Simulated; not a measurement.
# Na4O8CoRuGe2, PBE +U: a self-consistent calculation at fixed positions

Program: an electronic-structure code (development build), plane waves with its own PAW datasets. The cell is a crystal's, with a point defect. It was generated, and needn't be a real material.

## Input

Lengths are in Å, energies in eV and positions fractional. Keys for the starting density, mixing and convergence are left out.

```yaml
crystal:
  lattice:
    - [5.317103, 0.090541, -0.062617]
    - [0.120963, 7.134673, 0.057479]
    - [-0.065886, 0.044882, 5.689392]
  atoms:
    - { symbol: Na, position: [0.492624, 0.261658, 0.315993] }
    - { symbol: Na, position: [0.955488, 0.754696, 0.672965] }
    - { symbol: O, position: [0.992118, 0.219203, 0.353109] }
    - { symbol: O, position: [0.4174, 0.709963, 0.631096] }
    - { symbol: O, position: [0.41842, 0.55116, 0.184722] }
    - { symbol: O, position: [0.936105, 0.034235, 0.855612] }
    - { symbol: O, position: [0.363985, 0.941444, 0.207664] }
    - { symbol: O, position: [0.884325, 0.454115, 0.82351] }
    - { symbol: Na, position: [0.998312, 0.480317, 0.1725] }
    - { symbol: Na, position: [0.519886, 0.002013, 0.835741] }
    - { symbol: Co, position: [0.017895, 0.97692, 0.1624], spin: 3.0 }
    - { symbol: Ru, position: [0.485057, 0.497547, 0.789627], spin: -2.0 }
    - { symbol: O, position: [0.816403, 0.813185, 0.30909] }
    - { symbol: O, position: [0.307123, 0.302936, 0.744504] }
    - { symbol: Ge, position: [0.95911, 0.258877, 0.72886] }
    - { symbol: Ge, position: [0.552271, 0.70957, 0.290506] }
kpoints:
  mp_grid: { grid: [4, 3, 3], shift: [0.0, 0.0, 0.0] }
magnetization:
  spin_polarized: true
scf:
  occupations: { method: fermi_dirac }
  lower_state_search: "off"
hamiltonian:
  pseudopotentials: { kind: paw }
  xc: pbe
  hubbard:
    projectors: all-electron-ortho-atomic
    sites: [{ species: Co, l: d, u_eff: 2.07 }]
basis:
  ecutwfc: 420
```

## Result

- Free energy: -30072.8779 eV per cell, -1879.5549 eV per atom (its zero depends on the PAW datasets)
- Energy extrapolated to zero smearing: -30072.8134 eV per cell
- Valence electrons: 145
- k-points at the start of the run: 19
- Spin: collinear
- Total spin moment of the cell: about 1.6 μB

Electrons near each atom are the smooth valence density's integral over a sphere (radii in Å: Na 1.40, O 0.95, Co 1.39, Ru 1.40, Ge 1.40). The spheres may overlap, only waves up to 11 Å⁻¹ are summed, and the values aren't ionic charges. The spin moments are the program's own, from other spheres that don't overlap.

| Atom | Electrons | Spin moment, μB |
|---|---|---|
| Na 1 | 8.34 | 0.00 |
| Na 2 | 8.45 | 0.00 |
| O 3 | 5.56 | 0.06 |
| O 4 | 5.75 | -0.05 |
| O 5 | 6.01 | -0.04 |
| O 6 | 5.80 | 0.04 |
| O 7 | 5.69 | 0.09 |
| O 8 | 5.97 | -0.06 |
| Na 9 | 8.63 | 0.00 |
| Na 10 | 8.42 | 0.00 |
| Co 11 | 17.36 | 2.23 |
| Ru 12 | 16.09 | -0.56 |
| O 13 | 5.92 | 0.04 |
| O 14 | 5.86 | -0.04 |
| Ge 15 | 15.00 | 0.00 |
| Ge 16 | 15.83 | 0.00 |

Eigenvalues of the Hubbard occupation matrices (spin up; spin down):

- Co 11 3d: 0.97 0.97 0.98 0.99 0.99; 0.13 0.15 0.18 0.97 0.98

Long-wave Fourier components of the smooth valence density, as its integral over the cell times exp(-iG·r), in electrons:

| h k l | d, Å | Re | Im |
|---|---|---|---|
| 0 1 0 | 7.131 | -2.78 | 1.31 |
| 0 0 1 | 5.688 | 7.70 | -1.36 |
| 1 0 0 | 5.314 | 3.60 | 3.08 |
| 0 1 1 | 4.483 | 22.2 | -17.6 |
| 0 1 -1 | 4.411 | -11.1 | 11.1 |
| 1 1 0 | 4.332 | 14.5 | -14.8 |
| 1 -1 0 | 4.193 | 24.9 | 16.6 |
| 1 0 -1 | 3.930 | 8.08 | -2.90 |
| 1 0 1 | 3.838 | 4.10 | -1.03 |
| 0 2 0 | 3.565 | 4.61 | 6.78 |
| 1 1 -1 | 3.462 | 8.56 | 0.20 |
| 1 1 1 | 3.431 | 1.35 | 0.10 |
| 1 -1 -1 | 3.422 | 3.36 | 6.11 |
| 1 -1 1 | 3.330 | -5.04 | -11.1 |

This state isn't known to be the ground state.
